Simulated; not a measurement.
# Bi2Pd4O8Li2, PBE: a self-consistent calculation at fixed positions

Program: an electronic-structure code (development build), plane waves with its own PAW datasets. The cell is a slab in vacuum. It was generated, and needn't be a real material.

## Input

Lengths are in Å, energies in eV and positions fractional. Keys for the starting density, mixing and convergence are left out.

```yaml
crystal:
  lattice:
    - [8.090648, 0.0, 0.0]
    - [-0.123371, 6.753261, 0.0]
    - [0.0, 0.0, 15.388555]
  atoms:
    - { symbol: Bi, position: [0.772528, 0.250087, 0.031446] }
    - { symbol: Bi, position: [0.455834, 0.742425, 0.148474] }
    - { symbol: Pd, position: [0.107747, 0.025181, 0.082164] }
    - { symbol: Pd, position: [0.10825, 0.505264, 0.087538] }
    - { symbol: Pd, position: [0.76219, 0.474933, 0.228364] }
    - { symbol: Pd, position: [0.757807, 0.955181, 0.217068] }
    - { symbol: O, position: [0.204086, 0.227894, 0.151482] }
    - { symbol: O, position: [0.036167, 0.525715, 0.219848] }
    - { symbol: O, position: [0.517519, 0.244123, 0.018176] }
    - { symbol: O, position: [0.978786, 0.937649, 0.214007] }
    - { symbol: O, position: [0.045022, 0.743933, 0.041934] }
    - { symbol: O, position: [0.492163, 0.957166, 0.227221] }
    - { symbol: O, position: [0.712803, 0.725492, 0.148478] }
    - { symbol: O, position: [0.488131, 0.428235, 0.211436] }
    - { symbol: Li, position: [0.789397, 0.760055, 0.025989] }
    - { symbol: Li, position: [0.436012, 0.233456, 0.150319] }
kpoints:
  mp_grid: { grid: [3, 3, 1], shift: [0.5, 0.5, 0.0] }
magnetization:
  spin_polarized: false
scf:
  occupations: { method: fermi_dirac }
  lower_state_search: "off"
hamiltonian:
  pseudopotentials: { kind: paw }
  xc: pbe
basis:
  ecutwfc: 420
```

## Result

- Free energy: -57615.6419 eV per cell, -3600.9776 eV per atom (its zero depends on the PAW datasets)
- Energy extrapolated to zero smearing: -57615.4280 eV per cell
- Valence electrons: 156
- k-points at the start of the run: 5
- Spin: not polarised

Electrons near each atom are the smooth valence density's integral over a sphere (radii in Å: Bi 1.40, Pd 1.40, O 0.95, Li 1.40). The spheres may overlap, only waves up to 11 Å⁻¹ are summed, and the values aren't ionic charges.

| Atom | Electrons |
|---|---|
| Bi 1 | 12.73 |
| Bi 2 | 13.07 |
| Pd 3 | 17.27 |
| Pd 4 | 17.32 |
| Pd 5 | 16.94 |
| Pd 6 | 17.70 |
| O 7 | 5.51 |
| O 8 | 5.32 |
| O 9 | 5.46 |
| O 10 | 5.48 |
| O 11 | 5.63 |
| O 12 | 5.66 |
| O 13 | 5.71 |
| O 14 | 5.50 |
| Li 15 | 2.73 |
| Li 16 | 4.13 |

Long-wave Fourier components of the smooth valence density, as its integral over the cell times exp(-iG·r), in electrons:

| h k l | d, Å | Re | Im |
|---|---|---|---|
| 0 0 1 | 15.389 | 87.0 | -105 |
| 1 0 0 | 8.089 | 15.2 | 20.9 |
| 0 0 2 | 7.694 | -19.5 | -85.7 |
| 1 0 1 | 7.160 | 35.2 | -5.25 |
| 1 0 -1 | 7.160 | -3.51 | 3.47 |
| 0 1 0 | 6.753 | -1.00 | 1.61 |
| 0 1 1 | 6.184 | 10.1 | -3.50 |
| 0 1 -1 | 6.184 | -8.82 | -6.59 |
| 1 0 2 | 5.575 | 9.44 | -35.2 |
| 1 0 -2 | 5.575 | 21.4 | -12.0 |
| 1 -1 0 | 5.231 | -0.75 | -0.18 |
| 1 1 0 | 5.138 | -0.85 | 1.09 |
| 0 0 3 | 5.130 | -30.8 | -7.47 |
| 0 1 2 | 5.076 | 8.51 | -16.0 |

This state isn't known to be the ground state.
